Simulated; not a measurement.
# S4Nb4Mn2, PBE: a self-consistent calculation at fixed positions

Program: an electronic-structure code (development build), plane waves with its own PAW datasets. The cell is a known structure type with other elements put in, at an estimated volume. It was generated, and needn't be a real material.

## Input

Lengths are in Å, energies in eV and positions fractional. Keys for the starting density, mixing and convergence are left out.

```yaml
crystal:
  lattice:
    - [0.0, 0.0, 5.305856]
    - [6.00038, 0.0, 0.0]
    - [3.00019, 5.537645, -2.652928]
  atoms:
    - { symbol: S, position: [0.8996, 0.2877, 0.7992] }
    - { symbol: S, position: [0.1004, 0.7123, 0.2008] }
    - { symbol: S, position: [0.6004, 0.0869, 0.2008] }
    - { symbol: S, position: [0.3996, 0.9131, 0.7992] }
    - { symbol: Nb, position: [0.14885, 0.19605, 0.2977] }
    - { symbol: Nb, position: [0.85115, 0.80395, 0.7023] }
    - { symbol: Nb, position: [0.35115, 0.49375, 0.7023] }
    - { symbol: Nb, position: [0.64885, 0.50625, 0.2977] }
    - { symbol: Mn, position: [0.25, 0.0, 0.0] }
    - { symbol: Mn, position: [0.75, 0.0, 0.0] }
kpoints:
  mp_grid: { grid: [4, 4, 3], shift: [0.5, 0.5, 0.0] }
magnetization:
  spin_polarized: false
scf:
  occupations: { method: fermi_dirac, width: 0.0727 }
  lower_state_search: "off"
hamiltonian:
  pseudopotentials: { kind: paw }
  xc: pbe
basis:
  ecutwfc: 420
```

## Result

- Free energy: -29614.4411 eV per cell, -2961.4441 eV per atom (its zero depends on the PAW datasets)
- Energy extrapolated to zero smearing: -29614.3604 eV per cell
- Valence electrons: 106
- k-points at the start of the run: 24
- Spin: not polarised

Electrons near each atom are the smooth valence density's integral over a sphere (radii in Å: S 1.32, Nb 1.40, Mn 1.40). The spheres may overlap, only waves up to 11 Å⁻¹ are summed, and the values aren't ionic charges.

| Atom | Electrons |
|---|---|
| S 1 | 5.79 |
| S 2 | 5.79 |
| S 3 | 5.80 |
| S 4 | 5.80 |
| Nb 5 | 11.02 |
| Nb 6 | 11.02 |
| Nb 7 | 11.02 |
| Nb 8 | 11.02 |
| Mn 9 | 16.10 |
| Mn 10 | 16.10 |

Long-wave Fourier components of the smooth valence density, as its integral over the cell times exp(-iG·r), in electrons:

| h k l | d, Å | Re | Im |
|---|---|---|---|
| 0 0 1 | 5.538 | 19.9 | 0.00 |
| 0 1 0 | 5.276 | 18.4 | 0.00 |
| 0 1 1 | 5.276 | 18.4 | 0.00 |
| 1 1 1 | 3.229 | -12.8 | 0.00 |
| 1 1 -1 | 3.229 | 12.8 | 0.00 |
| 1 -1 0 | 3.229 | 12.8 | 0.00 |
| 1 -1 -2 | 3.229 | -12.8 | 0.00 |
| 0 1 2 | 3.144 | 35.3 | 0.00 |
| 0 1 -1 | 3.144 | 35.3 | 0.00 |
| 0 2 1 | 3.000 | 3.98 | 0.00 |
| 0 0 2 | 2.769 | -7.68 | 0.00 |
| 2 0 -1 | 2.653 | 11.5 | 0.00 |
| 0 2 0 | 2.638 | 20.0 | 0.00 |
| 0 2 2 | 2.638 | 20.0 | 0.00 |

This state isn't known to be the ground state.
